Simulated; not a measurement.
# Ir4B4Eu2, r2SCAN: a self-consistent calculation at fixed positions

Program: an electronic-structure code (development build), plane waves with its own PAW datasets. The cell is a crystal's, with a point defect. It was generated, and needn't be a real material.

## Input

Lengths are in Å, energies in eV and positions fractional. Keys for the starting density, mixing and convergence are left out.

```yaml
crystal:
  lattice:
    - [0.006196, 4.711204, 3.145523]
    - [0.027791, -4.69425, 3.119185]
    - [5.406056, -0.02081, -3.102199]
  atoms:
    - { symbol: Ir, position: [0.696263, 0.79186, 0.251829] }
    - { symbol: B, position: [0.060698, 0.451642, 0.250689] }
    - { symbol: B, position: [0.293273, 0.194173, 0.746258] }
    - { symbol: B, position: [0.944973, 0.549694, 0.751939] }
    - { symbol: B, position: [0.757215, 0.494165, 0.999749] }
    - { symbol: Ir, position: [0.014341, 0.757493, 0.518958] }
    - { symbol: Ir, position: [0.254518, 0.507807, 0.017863] }
    - { symbol: Ir, position: [0.989507, 0.23505, 0.480993] }
    - { symbol: Eu, position: [0.370466, 0.137979, 0.248672] }
    - { symbol: Eu, position: [0.623591, 0.880885, 0.756977] }
kpoints:
  mp_grid: { grid: [4, 4, 4], shift: [0.0, 0.0, 0.5] }
magnetization:
  spin_polarized: false
scf:
  occupations: { method: fermi_dirac }
  lower_state_search: standard
hamiltonian:
  pseudopotentials: { kind: paw }
  xc: r2scan
basis:
  ecutwfc: 500
```

## Result

- Free energy: -65965.3242 eV per cell, -6596.5324 eV per atom (its zero depends on the PAW datasets)
- Energy extrapolated to zero smearing: -65965.1666 eV per cell
- Valence electrons: 114
- k-points at the start of the run: 32
- Spin: not polarised

Electrons near each atom are the smooth valence density's integral over a sphere (radii in Å: Ir 1.40, B 1.15, Eu 1.40). The spheres may overlap, only waves up to 11 Å⁻¹ are summed, and the values aren't ionic charges.

| Atom | Electrons |
|---|---|
| Ir 1 | 17.37 |
| B 2 | 2.96 |
| B 3 | 2.83 |
| B 4 | 2.82 |
| B 5 | 2.54 |
| Ir 6 | 16.62 |
| Ir 7 | 16.68 |
| Ir 8 | 16.67 |
| Eu 9 | 14.70 |
| Eu 10 | 14.68 |

Long-wave Fourier components of the smooth valence density, as its integral over the cell times exp(-iG·r), in electrons:

| h k l | d, Å | Re | Im |
|---|---|---|---|
| 0 0 1 | 5.423 | -11.3 | -13.5 |
| 1 0 0 | 4.721 | 7.51 | -1.49 |
| 0 1 0 | 4.711 | 4.26 | 10.6 |
| 1 -1 0 | 4.703 | 9.64 | 17.8 |
| 1 0 -1 | 4.697 | -20.9 | -14.3 |
| 0 1 -1 | 4.668 | -8.88 | 0.89 |
| 1 -1 -1 | 3.561 | 7.73 | 20.0 |
| 1 -1 1 | 3.545 | -8.39 | 0.14 |
| 1 1 -1 | 3.132 | -1.13 | 0.05 |
| 0 1 1 | 2.985 | -18.4 | 0.31 |
| 1 0 1 | 2.983 | -25.0 | -5.30 |
| 1 0 -2 | 2.964 | 36.8 | -15.7 |
| 0 1 -2 | 2.952 | -26.8 | -9.75 |
| 1 1 0 | 2.725 | -26.5 | 7.85 |

This state isn't known to be the ground state.
